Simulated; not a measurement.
# Ru4Lu4, PBE: a self-consistent calculation at fixed positions

Program: an electronic-structure code (development build), plane waves with its own PAW datasets. The cell is strained, with displaced atoms. It was generated, and needn't be a real material.

## Input

Lengths are in Å, energies in eV and positions fractional. Keys for the starting density, mixing and convergence are left out.

```yaml
crystal:
  lattice:
    - [6.703149, 3.289436, 0.019407]
    - [-0.020417, 6.619707, 0.052426]
    - [-0.003403, 0.026213, 3.350037]
  atoms:
    - { symbol: Ru, position: [0.285431, 0.092139, 0.508384] }
    - { symbol: Ru, position: [0.24063, 0.66816, 0.499086] }
    - { symbol: Ru, position: [0.74237, 0.343662, 0.403088] }
    - { symbol: Ru, position: [0.719803, 0.937563, 0.490072] }
    - { symbol: Lu, position: [0.015769, 0.95194, 0.988087] }
    - { symbol: Lu, position: [0.0249, 0.477685, 0.948427] }
    - { symbol: Lu, position: [0.48405, 0.214327, 0.988886] }
    - { symbol: Lu, position: [0.518628, 0.725973, 0.957407] }
kpoints:
  mp_grid: { grid: [3, 3, 5], shift: [0.5, 0.0, 0.5] }
magnetization:
  spin_polarized: false
scf:
  occupations: { method: fermi_dirac }
  lower_state_search: "off"
hamiltonian:
  pseudopotentials: { kind: paw }
  xc: pbe
basis:
  ecutwfc: 420
```

## Result

- Free energy: -82445.1372 eV per cell, -10305.6421 eV per atom (its zero depends on the PAW datasets)
- Energy extrapolated to zero smearing: -82445.0374 eV per cell
- Valence electrons: 164
- k-points at the start of the run: 23
- Spin: not polarised

Electrons near each atom are the smooth valence density's integral over a sphere (radii in Å: Ru 1.40, Lu 1.40). The spheres may overlap, only waves up to 11 Å⁻¹ are summed, and the values aren't ionic charges.

| Atom | Electrons |
|---|---|
| Ru 1 | 15.32 |
| Ru 2 | 15.33 |
| Ru 3 | 15.07 |
| Ru 4 | 15.33 |
| Lu 5 | 23.33 |
| Lu 6 | 22.97 |
| Lu 7 | 23.48 |
| Lu 8 | 23.18 |

Long-wave Fourier components of the smooth valence density, as the integral over the cell of the density times exp(-iG·r), in electrons:

| h k l | d, Å | Re | Im |
|---|---|---|---|
| 1 0 0 | 6.713 | -5.91 | -5.32 |
| 0 1 0 | 5.951 | 10.9 | 2.04 |
| 1 1 0 | 5.923 | -0.76 | 6.06 |
| 1 -1 0 | 3.718 | -11.2 | -3.81 |
| 2 1 0 | 3.697 | 7.85 | 9.54 |
| 2 0 0 | 3.357 | 30.4 | -11.5 |
| 0 0 1 | 3.350 | 30.8 | 7.07 |
| 1 2 0 | 3.309 | 29.4 | 28.3 |
| 1 0 -1 | 3.000 | -3.84 | -3.53 |
| 1 0 1 | 2.995 | 10.5 | -1.07 |
| 0 2 0 | 2.976 | 0.69 | 0.57 |
| 2 2 0 | 2.961 | 7.08 | -4.24 |
| 0 1 1 | 2.938 | -13.0 | 0.56 |
| 1 1 1 | 2.932 | -5.82 | -8.23 |

This state isn't known to be the ground state.
